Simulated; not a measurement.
# Hg2Ti2, BLYP: a self-consistent calculation at fixed positions

Program: an electronic-structure code (development build), plane waves with its own PAW datasets. The cell is a slab in vacuum. It was generated, and needn't be a real material.

## Input

Lengths are in Å, energies in eV and positions fractional. Keys for the starting density, mixing and convergence are left out.

```yaml
crystal:
  lattice:
    - [2.850447, 0.0, 0.0]
    - [0.038032, -3.943527, 0.0]
    - [0.0, 0.0, 21.52287083]
  atoms:
    - { symbol: Hg, position: [0.003047, 0.025359, 0.39492873] }
    - { symbol: Hg, position: [0.99998, 0.055987, 0.5375292] }
    - { symbol: Ti, position: [0.476783, 0.462894, 0.46701991] }
    - { symbol: Ti, position: [0.53815, 0.537796, 0.60507127] }
kpoints:
  mp_grid: { grid: [6, 5, 1], shift: [0.0, 0.0, 0.0] }
magnetization:
  spin_polarized: false
scf:
  occupations: { method: fermi_dirac, width: 0.0193 }
  lower_state_search: "off"
hamiltonian:
  pseudopotentials: { kind: paw }
  xc: blyp
efield:
  axis: 3
  dipole_correction: true
basis:
  ecutwfc: 420
```

## Result

- Free energy: -32690.8208 eV per cell, -8172.7052 eV per atom (its zero depends on the PAW datasets)
- Energy extrapolated to zero smearing: -32690.8166 eV per cell
- Valence electrons: 64
- k-points at the start of the run: 16
- Spin: not polarised

Electrons near each atom are the smooth valence density's integral over a sphere (radii in Å: Hg 1.40, Ti 1.40). The spheres may overlap, only waves up to 11 Å⁻¹ are summed, and the values aren't ionic charges.

| Atom | Electrons |
|---|---|
| Hg 1 | 18.71 |
| Hg 2 | 18.98 |
| Ti 3 | 11.00 |
| Ti 4 | 10.78 |

Long-wave Fourier components of the smooth valence density, as its integral over the cell times exp(-iG·r), in electrons:

| h k l | d, Å | Re | Im |
|---|---|---|---|
| 0 0 1 | 21.523 | -55.8 | -2.70 |
| 0 0 2 | 10.761 | 35.2 | 3.41 |
| 0 0 3 | 7.174 | -11.1 | -1.21 |
| 0 0 4 | 5.381 | -6.92 | -3.18 |
| 0 0 5 | 4.305 | 13.9 | 7.79 |
| 0 1 0 | 3.943 | 11.8 | -7.61 |
| 0 1 1 | 3.879 | -12.1 | -1.80 |
| 0 1 -1 | 3.879 | -8.28 | 16.3 |
| 0 1 2 | 3.703 | 8.68 | 5.89 |
| 0 1 -2 | 3.703 | 3.31 | -18.6 |
| 0 0 6 | 3.587 | -10.7 | -10.6 |
| 0 1 3 | 3.456 | -2.85 | -1.74 |
| 0 1 -3 | 3.456 | 0.72 | 11.8 |
| 0 1 4 | 3.181 | -3.12 | -9.08 |

This state isn't known to be the ground state.
